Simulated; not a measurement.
# Fe2F4, PBE: a self-consistent calculation at fixed positions

Program: an electronic-structure code (development build), plane waves with its own PAW datasets. The cell is a known structure type with other elements put in, then strained and with its atoms displaced. It was generated, and needn't be a real material.

## Input

Lengths are in Å, energies in eV and positions fractional. Keys for the starting density, mixing and convergence are left out.

```yaml
crystal:
  lattice:
    - [4.933522, -0.00283, 0.008545]
    - [-0.00283, 4.933979, 0.0096]
    - [0.005804, 0.00652, 3.35771]
  atoms:
    - { symbol: Fe, position: [0.01689, 0.967022, 0.997202] }
    - { symbol: Fe, position: [0.459811, 0.512958, 0.548989] }
    - { symbol: F, position: [0.318829, 0.294259, 0.990558] }
    - { symbol: F, position: [0.170827, 0.820849, 0.496021] }
    - { symbol: F, position: [0.722137, 0.701773, 0.020869] }
    - { symbol: F, position: [0.779339, 0.233097, 0.504055] }
kpoints:
  mp_grid: { grid: [4, 4, 5], shift: [0.0, 0.0, 0.0] }
magnetization:
  spin_polarized: false
scf:
  occupations: { method: fermi_dirac }
  lower_state_search: "off"
hamiltonian:
  pseudopotentials: { kind: paw }
  xc: pbe
basis:
  ecutwfc: 420
```

## Result

- Free energy: -12190.0516 eV per cell, -2031.6753 eV per atom (its zero depends on the PAW datasets)
- Energy extrapolated to zero smearing: -12189.8548 eV per cell
- Valence electrons: 60
- k-points at the start of the run: 42
- Spin: not polarised

Electrons near each atom are the smooth valence density's integral over a sphere (radii in Å: Fe 1.40, F 0.96). The spheres may overlap, only waves up to 11 Å⁻¹ are summed, and the values aren't ionic charges.

| Atom | Electrons |
|---|---|
| Fe 1 | 15.42 |
| Fe 2 | 15.22 |
| F 3 | 6.66 |
| F 4 | 6.70 |
| F 5 | 6.65 |
| F 6 | 6.62 |

Long-wave Fourier components of the smooth valence density, as the integral over the cell of the density times exp(-iG·r), in electrons:

| h k l | d, Å | Re | Im |
|---|---|---|---|
| 0 1 0 | 4.934 | -0.50 | 3.21 |
| 1 0 0 | 4.934 | 0.79 | -3.59 |
| 1 -1 0 | 3.491 | 25.5 | -4.46 |
| 1 1 0 | 3.487 | 26.0 | 4.28 |
| 0 0 1 | 3.358 | 0.54 | 3.45 |
| 0 1 1 | 2.781 | 16.1 | -1.18 |
| 1 0 1 | 2.780 | 15.9 | -1.82 |
| 1 0 -1 | 2.771 | 12.7 | 4.29 |
| 0 1 -1 | 2.771 | 14.3 | 4.87 |
| 0 2 0 | 2.467 | 3.42 | 5.01 |
| 2 0 0 | 2.467 | 3.93 | 2.46 |
| 1 1 1 | 2.425 | -17.6 | 3.94 |
| 1 -1 -1 | 2.420 | 18.2 | -7.69 |
| 1 -1 1 | 2.420 | 16.0 | -2.37 |

This state isn't known to be the ground state. Spin polarisation was switched off, and a magnetic state may lie much lower.
